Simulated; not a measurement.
# Au2Cl6Cs2, r2SCAN: a self-consistent calculation at fixed positions

Program: an electronic-structure code (development build), plane waves with its own PAW datasets. The cell matches entry 2310081 of the Crystallography Open Database, at 1.047 times its volume per atom.

## Input

Lengths are in Å, energies in eV and positions fractional. Keys for the starting density, mixing and convergence are left out.

```yaml
crystal:
  lattice:
    - [-3.72146192, 3.72146192, 5.41211242]
    - [3.72146192, -3.72146192, 5.41211242]
    - [3.72146192, 3.72146192, -5.41211242]
  atoms:
    - { symbol: Au, position: [0.5, 0.5, 0.0] }
    - { symbol: Cl, position: [0.225, 0.225, 0.0] }
    - { symbol: Cl, position: [0.775, 0.775, 0.0] }
    - { symbol: Cs, position: [0.75, 0.25, 0.5] }
    - { symbol: Cs, position: [0.25, 0.75, 0.5] }
    - { symbol: Cl, position: [0.273, 0.273, 0.546] }
    - { symbol: Cl, position: [0.273, 0.727, 0.0] }
    - { symbol: Cl, position: [0.727, 0.727, 0.454] }
    - { symbol: Cl, position: [0.727, 0.273, 0.0] }
    - { symbol: Au, position: [0.0, 0.0, 0.0] }
kpoints:
  mp_grid: { grid: [3, 3, 4], shift: [0.5, 0.5, 0.5] }
magnetization:
  spin_polarized: false
scf:
  occupations: { method: fermi_dirac }
  lower_state_search: "off"
hamiltonian:
  pseudopotentials: { kind: paw }
  xc: r2scan
basis:
  ecutwfc: 500
```

## Result

- Free energy: -44212.5186 eV per cell, -4421.2519 eV per atom (its zero depends on the PAW datasets)
- Energy extrapolated to zero smearing: -44212.5124 eV per cell
- Valence electrons: 98
- k-points at the start of the run: 12
- Spin: not polarised

Electrons near each atom are the smooth valence density's integral over a sphere (radii in Å: Au 1.40, Cl 1.28, Cs 1.40). The spheres may overlap, only waves up to 11 Å⁻¹ are summed, and the values aren't ionic charges.

| Atom | Electrons |
|---|---|
| Au 1 | 17.83 |
| Cl 2 | 6.21 |
| Cl 3 | 6.21 |
| Cs 4 | 6.67 |
| Cs 5 | 6.67 |
| Cl 6 | 6.21 |
| Cl 7 | 6.21 |
| Cl 8 | 6.21 |
| Cl 9 | 6.21 |
| Au 10 | 17.68 |

Long-wave Fourier components of the smooth valence density, as its integral over the cell times exp(-iG·r), in electrons:

| h k l | d, Å | Re | Im |
|---|---|---|---|
| 0 1 0 | 6.133 | -1.49 | 0.00 |
| 0 1 -1 | 6.133 | -1.49 | 0.00 |
| 1 0 0 | 6.133 | -1.49 | 0.00 |
| 1 0 -1 | 6.133 | -1.49 | 0.00 |
| 1 1 -1 | 5.412 | 31.7 | 0.00 |
| 1 -1 0 | 5.263 | 31.6 | 0.00 |
| 0 0 1 | 5.263 | 31.6 | 0.00 |
| 0 2 -1 | 3.773 | 27.7 | 0.00 |
| 1 1 0 | 3.773 | 27.7 | 0.00 |
| 1 1 -2 | 3.773 | 27.7 | 0.00 |
| 2 0 -1 | 3.773 | 27.7 | 0.00 |
| 1 -1 -1 | 3.721 | 27.5 | 0.00 |
| 1 -1 1 | 3.721 | 27.5 | 0.00 |
| 1 2 -1 | 3.247 | -5.67 | 0.00 |

This state isn't known to be the ground state.
